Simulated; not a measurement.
# SmH2, a composed functional: a self-consistent calculation at fixed positions

Program: an electronic-structure code (development build), plane waves with its own PAW datasets. The cell matches entry 9009040 of the Crystallography Open Database, at 1.016 times its volume per atom.

## Input

Lengths are in Å, energies in eV and positions fractional. Keys for the starting density, mixing and convergence are left out.

```yaml
crystal:
  lattice:
    - [0.0, 2.701849, 2.701849]
    - [2.701849, 0.0, 2.701849]
    - [2.701849, 2.701849, 0.0]
  atoms:
    - { symbol: Sm, position: [0.0, 0.0, 0.0] }
    - { symbol: H, position: [0.25, 0.25, 0.25] }
    - { symbol: H, position: [0.75, 0.75, 0.75] }
kpoints:
  mp_grid: { grid: [6, 6, 6], shift: [0.0, 0.0, 0.0] }
magnetization:
  spin_polarized: false
scf:
  occupations: { method: fermi_dirac }
  lower_state_search: "off"
hamiltonian:
  pseudopotentials: { kind: paw }
  xc: { exchange: pbe, correlation: vwn5 }
basis:
  ecutwfc: 420
```

## Result

- Free energy: -8347.0098 eV per cell, -2782.3366 eV per atom (its zero depends on the PAW datasets)
- Energy extrapolated to zero smearing: -8346.7521 eV per cell
- Valence electrons: 18
- k-points at the start of the run: 16
- Spin: not polarised

Electrons near each atom are the smooth valence density's integral over a sphere (radii in Å: Sm 1.40, H 0.66). The spheres may overlap, only waves up to 11 Å⁻¹ are summed, and the values aren't ionic charges.

| Atom | Electrons |
|---|---|
| Sm 1 | 13.71 |
| H 2 | 0.72 |
| H 3 | 0.72 |

Long-wave Fourier components of the smooth valence density, as its integral over the cell times exp(-iG·r), in electrons:

| h k l | d, Å | Re | Im |
|---|---|---|---|
| 0 0 1 | 3.120 | 9.05 | 0.00 |
| 0 1 0 | 3.120 | 9.05 | 0.00 |
| 1 0 0 | 3.120 | 9.05 | 0.00 |
| 1 1 1 | 3.120 | 9.05 | 0.00 |
| 0 1 1 | 2.702 | 6.32 | 0.00 |
| 1 0 1 | 2.702 | 6.32 | 0.00 |
| 1 1 0 | 2.702 | 6.32 | 0.00 |
| 0 1 -1 | 1.911 | 5.71 | 0.00 |
| 1 0 -1 | 1.911 | 5.71 | 0.00 |
| 1 1 2 | 1.911 | 5.71 | 0.00 |
| 1 2 1 | 1.911 | 5.71 | 0.00 |
| 1 -1 0 | 1.911 | 5.71 | 0.00 |
| 2 1 1 | 1.911 | 5.71 | 0.00 |
| 1 1 -1 | 1.629 | 3.31 | 0.00 |

A later search on this cell and these settings reached a state 10 meV per atom lower, so the state above isn't the ground state.
